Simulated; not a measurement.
# O2S2La2Cu2, r2SCAN +U: a self-consistent calculation at fixed positions

Program: an electronic-structure code (development build), plane waves with its own PAW datasets. The cell matches entry 1532334 of the Crystallography Open Database, at 1.012 times its volume per atom.

## Input

Lengths are in Å, energies in eV and positions fractional. Keys for the starting density, mixing and convergence are left out.

```yaml
crystal:
  lattice:
    - [4.01195082, 0.0, 0.0]
    - [0.0, 4.01195082, 0.0]
    - [0.0, 0.0, 8.55089402]
  atoms:
    - { symbol: O, position: [0.25, 0.75, 0.0] }
    - { symbol: O, position: [0.75, 0.25, 0.0] }
    - { symbol: S, position: [0.25, 0.25, 0.661] }
    - { symbol: S, position: [0.75, 0.75, 0.339] }
    - { symbol: La, position: [0.25, 0.25, 0.1478] }
    - { symbol: La, position: [0.75, 0.75, 0.8522] }
    - { symbol: Cu, position: [0.25, 0.75, 0.5] }
    - { symbol: Cu, position: [0.75, 0.25, 0.5] }
kpoints:
  mp_grid: { grid: [5, 5, 2], shift: [0.5, 0.5, 0.5] }
magnetization:
  spin_polarized: true
scf:
  occupations: { method: fermi_dirac }
hamiltonian:
  pseudopotentials: { kind: paw }
  xc: r2scan
  hubbard:
    projectors: all-electron-ortho-atomic
    sites: [{ species: Cu, l: d, u_eff: 1.93 }]
basis:
  ecutwfc: 500
```

## Result

- Free energy: -28753.2456 eV per cell, -3594.1557 eV per atom (its zero depends on the PAW datasets)
- Energy extrapolated to zero smearing: -28753.2456 eV per cell
- Valence electrons: 84
- k-points at the start of the run: 6
- Spin: collinear, with every site's spin moment under 0.01 μB

Electrons near each atom are the smooth valence density's integral over a sphere (radii in Å: O 0.95, S 1.32, La 1.40, Cu 1.40). The spheres may overlap, only waves up to 11 Å⁻¹ are summed, and the values aren't ionic charges.

| Atom | Electrons |
|---|---|
| O 1 | 5.76 |
| O 2 | 5.76 |
| S 3 | 5.45 |
| S 4 | 5.45 |
| La 5 | 8.27 |
| La 6 | 8.27 |
| Cu 7 | 18.52 |
| Cu 8 | 18.52 |

Long-wave Fourier components of the smooth valence density, as its integral over the cell times exp(-iG·r), in electrons:

| h k l | d, Å | Re | Im |
|---|---|---|---|
| 0 0 1 | 8.551 | -19.3 | 0.00 |
| 0 0 2 | 4.275 | 36.6 | 0.00 |
| 0 1 1 | 3.632 | -2.54 | 0.00 |
| 0 1 -1 | 3.632 | 2.54 | 0.00 |
| 1 0 1 | 3.632 | -2.54 | 0.00 |
| 1 0 -1 | 3.632 | 2.54 | 0.00 |
| 0 1 2 | 2.926 | -11.9 | 0.00 |
| 0 1 -2 | 2.926 | 11.9 | 0.00 |
| 1 0 2 | 2.926 | -11.9 | 0.00 |
| 1 0 -2 | 2.926 | 11.9 | 0.00 |
| 0 0 3 | 2.850 | -21.8 | 0.00 |
| 1 1 0 | 2.837 | 25.3 | 0.00 |
| 1 -1 0 | 2.837 | -25.3 | 0.00 |
| 1 1 1 | 2.693 | -21.0 | 0.00 |

This state isn't known to be the ground state.
